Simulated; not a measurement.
# YGe2RhIr, a composed functional: a self-consistent calculation at fixed positions

Program: an electronic-structure code (development build), plane waves with its own PAW datasets. The cell is a crystal's, with a point defect. It was generated, and needn't be a real material.

## Input

Lengths are in Å, energies in eV and positions fractional. Keys for the starting density, mixing and convergence are left out.

```yaml
crystal:
  lattice:
    - [0.012204, 4.126279, 0.012286]
    - [4.119212, 0.012204, 0.002066]
    - [2.063138, 2.05396, -5.126183]
  atoms:
    - { symbol: "Y", position: [0.990761, 0.987299, 0.010829] }
    - { symbol: Ge, position: [0.368236, 0.383667, 0.2396] }
    - { symbol: Ge, position: [0.63375, 0.640298, 0.746704] }
    - { symbol: Rh, position: [0.767696, 0.255314, 0.495287] }
    - { symbol: Ir, position: [0.246937, 0.753613, 0.49663] }
kpoints:
  mp_grid: { grid: [5, 5, 4], shift: [0.0, 0.5, 0.0] }
magnetization:
  spin_polarized: false
scf:
  occupations: { method: gaussian, width: 0.0532 }
  lower_state_search: "off"
hamiltonian:
  pseudopotentials: { kind: paw }
  xc: { exchange: r2scan, correlation: pbe }
basis:
  ecutwfc: 500
```

## Result

- Free energy: -30829.7388 eV per cell, -6165.9478 eV per atom (its zero depends on the PAW datasets)
- Energy extrapolated to zero smearing: -30829.7373 eV per cell
- Valence electrons: 73
- k-points at the start of the run: 51
- Spin: not polarised

Electrons near each atom are the smooth valence density's integral over a sphere (radii in Å: Y 1.40, Ge 1.40, Rh 1.40, Ir 1.40). The spheres may overlap, only waves up to 11 Å⁻¹ are summed, and the values aren't ionic charges.

| Atom | Electrons |
|---|---|
| Y 1 | 8.83 |
| Ge 2 | 13.54 |
| Ge 3 | 13.54 |
| Rh 4 | 16.55 |
| Ir 5 | 16.22 |

Long-wave Fourier components of the smooth valence density, as its integral over the cell times exp(-iG·r), in electrons:

| h k l | d, Å | Re | Im |
|---|---|---|---|
| 0 0 1 | 5.133 | -19.8 | -1.26 |
| 1 0 0 | 3.836 | -6.41 | 0.94 |
| 0 1 0 | 3.824 | -8.63 | 1.13 |
| 0 1 1 | 3.822 | -9.45 | 1.15 |
| 1 0 1 | 3.821 | -11.4 | -1.18 |
| 1 1 1 | 2.924 | 3.74 | 0.66 |
| 1 -1 0 | 2.907 | 3.77 | 1.62 |
| 1 0 -1 | 2.642 | 16.0 | -0.84 |
| 0 1 -1 | 2.634 | 17.1 | 0.02 |
| 0 1 2 | 2.631 | 16.2 | -0.98 |
| 1 0 2 | 2.626 | 16.7 | 1.43 |
| 0 0 2 | 2.567 | 4.05 | -1.20 |
| 1 1 0 | 2.546 | 20.3 | -0.68 |
| 1 1 2 | 2.535 | 23.5 | -0.44 |

This state isn't known to be the ground state.
